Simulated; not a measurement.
# Si2Ni3Er, PBE: a self-consistent calculation at fixed positions

Program: an electronic-structure code (development build), plane waves with its own PAW datasets. The cell is a known structure type with other elements put in, at an estimated volume. It was generated, and needn't be a real material.

## Input

Lengths are in Å, energies in eV and positions fractional. Keys for the starting density, mixing and convergence are left out.

```yaml
crystal:
  lattice:
    - [2.852045, 4.939886, 0.0]
    - [-2.852045, 4.939886, 0.0]
    - [0.0, 0.0, 3.14784]
  atoms:
    - { symbol: Si, position: [0.3333, 0.3334, 0.0] }
    - { symbol: Si, position: [0.6666, 0.6667, 0.0] }
    - { symbol: Ni, position: [0.5, 0.5, 0.5] }
    - { symbol: Ni, position: [0.5, 0.0, 0.5] }
    - { symbol: Ni, position: [0.0, 0.5, 0.5] }
    - { symbol: Er, position: [0.0, 0.0, 0.0] }
kpoints:
  mp_grid: { grid: [4, 4, 6], shift: [0.0, 0.0, 0.5] }
magnetization:
  spin_polarized: false
scf:
  occupations: { method: fermi_dirac }
  lower_state_search: "off"
hamiltonian:
  pseudopotentials: { kind: paw }
  xc: pbe
basis:
  ecutwfc: 420
```

## Result

- Free energy: -30879.9590 eV per cell, -5146.6598 eV per atom (its zero depends on the PAW datasets)
- Energy extrapolated to zero smearing: -30879.6202 eV per cell
- Valence electrons: 84
- k-points at the start of the run: 21
- Spin: not polarised

Electrons near each atom are the smooth valence density's integral over a sphere (radii in Å: Si 1.40, Ni 1.38, Er 1.40). The spheres may overlap, only waves up to 11 Å⁻¹ are summed, and the values aren't ionic charges.

| Atom | Electrons |
|---|---|
| Si 1 | 3.84 |
| Si 2 | 3.84 |
| Ni 3 | 18.02 |
| Ni 4 | 18.02 |
| Ni 5 | 18.02 |
| Er 6 | 19.96 |

Long-wave Fourier components of the smooth valence density, as the integral over the cell of the density times exp(-iG·r), in electrons:

| h k l | d, Å | Re | Im |
|---|---|---|---|
| 0 1 0 | 4.940 | -0.25 | 0.00 |
| 1 0 0 | 4.940 | -0.25 | 0.00 |
| 1 1 0 | 4.940 | -0.24 | 0.00 |
| 0 0 1 | 3.148 | -24.4 | 0.00 |
| 1 -1 0 | 2.852 | 2.50 | 0.00 |
| 1 2 0 | 2.852 | 2.50 | 0.00 |
| 2 1 0 | 2.852 | 2.50 | 0.00 |
| 0 1 1 | 2.655 | 25.4 | 0.00 |
| 0 1 -1 | 2.655 | 25.4 | 0.00 |
| 1 0 1 | 2.655 | 25.4 | 0.00 |
| 1 0 -1 | 2.655 | 25.4 | 0.00 |
| 1 1 1 | 2.655 | 25.4 | 0.00 |
| 1 1 -1 | 2.655 | 25.4 | 0.00 |
| 0 2 0 | 2.470 | 48.7 | 0.00 |

This state isn't known to be the ground state. Spin polarisation was switched off, and a magnetic state may lie much lower.
